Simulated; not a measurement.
# Se4Mo2, PBEsol: a self-consistent calculation at fixed positions

Program: an electronic-structure code (development build), plane waves with its own PAW datasets. The cell is strained, with displaced atoms. It was generated, and needn't be a real material.

## Input

Lengths are in Å, energies in eV and positions fractional. Keys for the starting density, mixing and convergence are left out.

```yaml
crystal:
  lattice:
    - [1.624521, 2.901995, -0.04676]
    - [-1.565676, 2.868021, -0.057048]
    - [0.040364, -0.235141, 12.522727]
  atoms:
    - { symbol: Se, position: [0.345166, 0.348339, 0.640805] }
    - { symbol: Se, position: [0.663528, 0.730733, 0.128877] }
    - { symbol: Se, position: [0.385664, 0.309483, 0.885007] }
    - { symbol: Se, position: [0.650888, 0.626775, 0.383816] }
    - { symbol: Mo, position: [0.324998, 0.368806, 0.242109] }
    - { symbol: Mo, position: [0.673806, 0.640622, 0.746273] }
kpoints:
  mp_grid: { grid: [6, 6, 2], shift: [0.0, 0.0, 0.5] }
magnetization:
  spin_polarized: false
scf:
  occupations: { method: fermi_dirac, width: 0.0593 }
  lower_state_search: "off"
hamiltonian:
  pseudopotentials: { kind: paw }
  xc: pbesol
basis:
  ecutwfc: 420
```

## Result

- Free energy: -31493.4526 eV per cell, -5248.9088 eV per atom (its zero depends on the PAW datasets)
- Energy extrapolated to zero smearing: -31493.4476 eV per cell
- Valence electrons: 92
- k-points at the start of the run: 36
- Spin: not polarised

Electrons near each atom are the smooth valence density's integral over a sphere (radii in Å: Se 1.40, Mo 1.40). The spheres may overlap, only waves up to 11 Å⁻¹ are summed, and the values aren't ionic charges.

| Atom | Electrons |
|---|---|
| Se 1 | 15.73 |
| Se 2 | 15.60 |
| Se 3 | 15.13 |
| Se 4 | 15.11 |
| Mo 5 | 13.12 |
| Mo 6 | 13.27 |

Long-wave Fourier components of the smooth valence density, as its integral over the cell times exp(-iG·r), in electrons:

| h k l | d, Å | Re | Im |
|---|---|---|---|
| 0 0 1 | 12.516 | 1.30 | 0.70 |
| 0 0 2 | 6.258 | -24.0 | -1.67 |
| 0 0 3 | 4.172 | 1.07 | -2.30 |
| 0 0 4 | 3.129 | -27.1 | 12.9 |
| 1 1 0 | 2.883 | -23.0 | 3.08 |
| 1 1 -1 | 2.832 | 7.43 | 3.19 |
| 1 0 0 | 2.816 | -31.9 | 1.89 |
| 1 1 1 | 2.787 | -16.8 | 6.46 |
| 0 1 0 | 2.767 | -27.5 | -0.11 |
| 1 0 -1 | 2.755 | -11.9 | 1.55 |
| 1 0 1 | 2.741 | 9.05 | -2.08 |
| 0 1 -1 | 2.715 | -9.15 | 0.47 |
| 0 1 1 | 2.688 | 19.6 | -1.75 |
| 1 1 -2 | 2.656 | 1.54 | -8.17 |

This state isn't known to be the ground state.
